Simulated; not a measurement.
# NbBiF3, r2SCAN: a self-consistent calculation at fixed positions

Program: an electronic-structure code (development build), plane waves with its own PAW datasets. The cell is a known structure type with other elements put in, at an estimated volume. It was generated, and needn't be a real material.

## Input

Lengths are in Å, energies in eV and positions fractional. Keys for the starting density, mixing and convergence are left out.

```yaml
crystal:
  lattice:
    - [3.965828, 0.0, 0.0]
    - [0.0, 3.965828, 0.0]
    - [0.0, 0.0, 3.965828]
  atoms:
    - { symbol: Nb, position: [0.0, 0.0, 0.0] }
    - { symbol: Bi, position: [0.5, 0.5, 0.5] }
    - { symbol: F, position: [0.5, 0.5, 0.0] }
    - { symbol: F, position: [0.0, 0.5, 0.5] }
    - { symbol: F, position: [0.5, 0.0, 0.5] }
kpoints:
  mp_grid: { grid: [5, 5, 5], shift: [0.5, 0.5, 0.5] }
magnetization:
  spin_polarized: false
scf:
  occupations: { method: fermi_dirac }
  lower_state_search: "off"
hamiltonian:
  pseudopotentials: { kind: paw }
  xc: r2scan
basis:
  ecutwfc: 500
```

## Result

- Free energy: -19391.0709 eV per cell, -3878.2142 eV per atom (its zero depends on the PAW datasets)
- Energy extrapolated to zero smearing: -19390.9495 eV per cell
- Valence electrons: 49
- k-points at the start of the run: 10
- Spin: not polarised

Electrons near each atom are the smooth valence density's integral over a sphere (radii in Å: Nb 1.40, Bi 1.40, F 0.96). The spheres may overlap, only waves up to 11 Å⁻¹ are summed, and the values aren't ionic charges.

| Atom | Electrons |
|---|---|
| Nb 1 | 11.28 |
| Bi 2 | 13.81 |
| F 3 | 6.93 |
| F 4 | 6.93 |
| F 5 | 6.93 |

Long-wave Fourier components of the smooth valence density, as its integral over the cell times exp(-iG·r), in electrons:

| h k l | d, Å | Re | Im |
|---|---|---|---|
| 0 0 1 | 3.966 | -7.20 | 0.00 |
| 0 1 0 | 3.966 | -7.20 | 0.00 |
| 1 0 0 | 3.966 | -7.20 | 0.00 |
| 0 1 1 | 2.804 | 8.45 | 0.00 |
| 0 1 -1 | 2.804 | 8.45 | 0.00 |
| 1 0 1 | 2.804 | 8.45 | 0.00 |
| 1 0 -1 | 2.804 | 8.45 | 0.00 |
| 1 1 0 | 2.804 | 8.45 | 0.00 |
| 1 -1 0 | 2.804 | 8.45 | 0.00 |
| 1 1 1 | 2.290 | 12.8 | 0.00 |
| 1 1 -1 | 2.290 | 12.8 | 0.00 |
| 1 -1 1 | 2.290 | 12.8 | 0.00 |
| 1 -1 -1 | 2.290 | 12.8 | 0.00 |
| 0 0 2 | 1.983 | 20.4 | 0.00 |

This state isn't known to be the ground state.
